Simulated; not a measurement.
# Sn2SbAs3Zn2, PBE: a self-consistent calculation at fixed positions

Program: an electronic-structure code (development build), plane waves with its own PAW datasets. The cell is a crystal's, with a point defect. It was generated, and needn't be a real material.

## Input

Lengths are in Å, energies in eV and positions fractional. Keys for the starting density, mixing and convergence are left out.

```yaml
crystal:
  lattice:
    - [-0.006981, 5.923289, -0.00117]
    - [5.929729, -0.006981, 0.010194]
    - [2.95118, 2.959324, -5.931276]
  atoms:
    - { symbol: Sn, position: [0.468464, 0.460145, 0.014612] }
    - { symbol: Sn, position: [0.229157, 0.728662, 0.517844] }
    - { symbol: Sb, position: [0.319109, 0.319131, 0.756401] }
    - { symbol: As, position: [0.589696, 0.087426, 0.247446] }
    - { symbol: As, position: [0.898421, 0.858729, 0.758269] }
    - { symbol: As, position: [0.098704, 0.641082, 0.262013] }
    - { symbol: Zn, position: [0.053952, 0.01044, 0.015159] }
    - { symbol: Zn, position: [0.745998, 0.243288, 0.467411] }
kpoints:
  mp_grid: { grid: [4, 4, 3], shift: [0.5, 0.0, 0.5] }
magnetization:
  spin_polarized: false
scf:
  occupations: { method: fermi_dirac }
  lower_state_search: "off"
hamiltonian:
  pseudopotentials: { kind: paw }
  xc: pbe
basis:
  ecutwfc: 420
```

## Result

- Free energy: -39736.7225 eV per cell, -4967.0903 eV per atom (its zero depends on the PAW datasets)
- Energy extrapolated to zero smearing: -39736.7182 eV per cell
- Valence electrons: 112
- k-points at the start of the run: 24
- Spin: not polarised

Electrons near each atom are the smooth valence density's integral over a sphere (radii in Å: Sn 1.40, Sb 1.40, As 1.40, Zn 1.40). The spheres may overlap, only waves up to 11 Å⁻¹ are summed, and the values aren't ionic charges.

| Atom | Electrons |
|---|---|
| Sn 1 | 12.27 |
| Sn 2 | 12.62 |
| Sb 3 | 13.68 |
| As 4 | 14.22 |
| As 5 | 14.04 |
| As 6 | 14.21 |
| Zn 7 | 11.91 |
| Zn 8 | 11.10 |

Long-wave Fourier components of the smooth valence density, as its integral over the cell times exp(-iG·r), in electrons:

| h k l | d, Å | Re | Im |
|---|---|---|---|
| 0 0 1 | 5.936 | 0.62 | -3.46 |
| 0 1 0 | 5.312 | 4.26 | -0.54 |
| 1 0 1 | 5.301 | 2.60 | 1.86 |
| 1 0 0 | 5.299 | 4.79 | -10.5 |
| 0 1 1 | 5.298 | 2.21 | -5.32 |
| 1 -1 0 | 4.196 | -1.23 | -8.94 |
| 1 1 1 | 4.186 | 0.54 | -5.65 |
| 1 -1 1 | 3.430 | 36.7 | 38.1 |
| 1 1 0 | 3.424 | 22.6 | 42.5 |
| 1 -1 -1 | 3.422 | 37.2 | -44.0 |
| 1 1 2 | 3.417 | 41.4 | -37.5 |
| 0 1 -1 | 3.297 | 1.89 | -3.41 |
| 1 0 2 | 3.291 | -8.46 | -0.34 |
| 1 0 -1 | 3.290 | -5.84 | -9.25 |

This state isn't known to be the ground state.
